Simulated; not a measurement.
# GdTaBa2O6, revPBE: a self-consistent calculation at fixed positions

Program: an electronic-structure code (development build), plane waves with its own PAW datasets. The cell is a known structure type with other elements put in, at an estimated volume. It was generated, and needn't be a real material.

## Input

Lengths are in Å, energies in eV and positions fractional. Keys for the starting density, mixing and convergence are left out.

```yaml
crystal:
  lattice:
    - [0.0, 4.287593, 4.287593]
    - [4.287593, 0.0, 4.287593]
    - [4.287593, 4.287593, 0.0]
  atoms:
    - { symbol: Gd, position: [0.0, 0.0, 0.0] }
    - { symbol: Ta, position: [0.5, 0.5, 0.5] }
    - { symbol: Ba, position: [0.25, 0.25, 0.25] }
    - { symbol: Ba, position: [0.75, 0.75, 0.75] }
    - { symbol: O, position: [0.74, 0.26, 0.26] }
    - { symbol: O, position: [0.26, 0.74, 0.26] }
    - { symbol: O, position: [0.26, 0.74, 0.74] }
    - { symbol: O, position: [0.74, 0.26, 0.74] }
    - { symbol: O, position: [0.26, 0.26, 0.74] }
    - { symbol: O, position: [0.74, 0.74, 0.26] }
kpoints:
  mp_grid: { grid: [4, 4, 4], shift: [0.0, 0.0, 0.0] }
magnetization:
  spin_polarized: false
scf:
  occupations: { method: fermi_dirac, width: 0.021 }
  lower_state_search: "off"
hamiltonian:
  pseudopotentials: { kind: paw }
  xc: revpbe
basis:
  ecutwfc: 420
```

## Result

- Free energy: -34614.0518 eV per cell, -3461.4052 eV per atom (its zero depends on the PAW datasets)
- Energy extrapolated to zero smearing: -34614.0314 eV per cell
- Valence electrons: 87
- k-points at the start of the run: 8
- Spin: not polarised

Electrons near each atom are the smooth valence density's integral over a sphere (radii in Å: Gd 1.40, Ta 1.40, Ba 1.40, O 0.95). The spheres may overlap, only waves up to 11 Å⁻¹ are summed, and the values aren't ionic charges.

| Atom | Electrons |
|---|---|
| Gd 1 | 16.15 |
| Ta 2 | 11.47 |
| Ba 3 | 7.35 |
| Ba 4 | 7.35 |
| O 5 | 5.69 |
| O 6 | 5.69 |
| O 7 | 5.69 |
| O 8 | 5.69 |
| O 9 | 5.69 |
| O 10 | 5.69 |

Long-wave Fourier components of the smooth valence density, as its integral over the cell times exp(-iG·r), in electrons:

| h k l | d, Å | Re | Im |
|---|---|---|---|
| 0 0 1 | 4.951 | 2.60 | 0.00 |
| 0 1 0 | 4.951 | 2.60 | 0.00 |
| 1 0 0 | 4.951 | 2.60 | 0.00 |
| 1 1 1 | 4.951 | 2.60 | 0.00 |
| 0 1 1 | 4.288 | 21.7 | 0.00 |
| 1 0 1 | 4.288 | 21.7 | 0.00 |
| 1 1 0 | 4.288 | 21.7 | 0.00 |
| 0 1 -1 | 3.032 | 15.1 | 0.00 |
| 1 0 -1 | 3.032 | 15.1 | 0.00 |
| 1 1 2 | 3.032 | 15.1 | 0.00 |
| 1 2 1 | 3.032 | 15.1 | 0.00 |
| 1 -1 0 | 3.032 | 15.1 | 0.00 |
| 2 1 1 | 3.032 | 15.1 | 0.00 |
| 0 1 2 | 2.586 | 4.37 | 0.00 |

A later search on this cell and these settings reached a state 2.8 meV per atom lower, so the state above isn't the ground state.
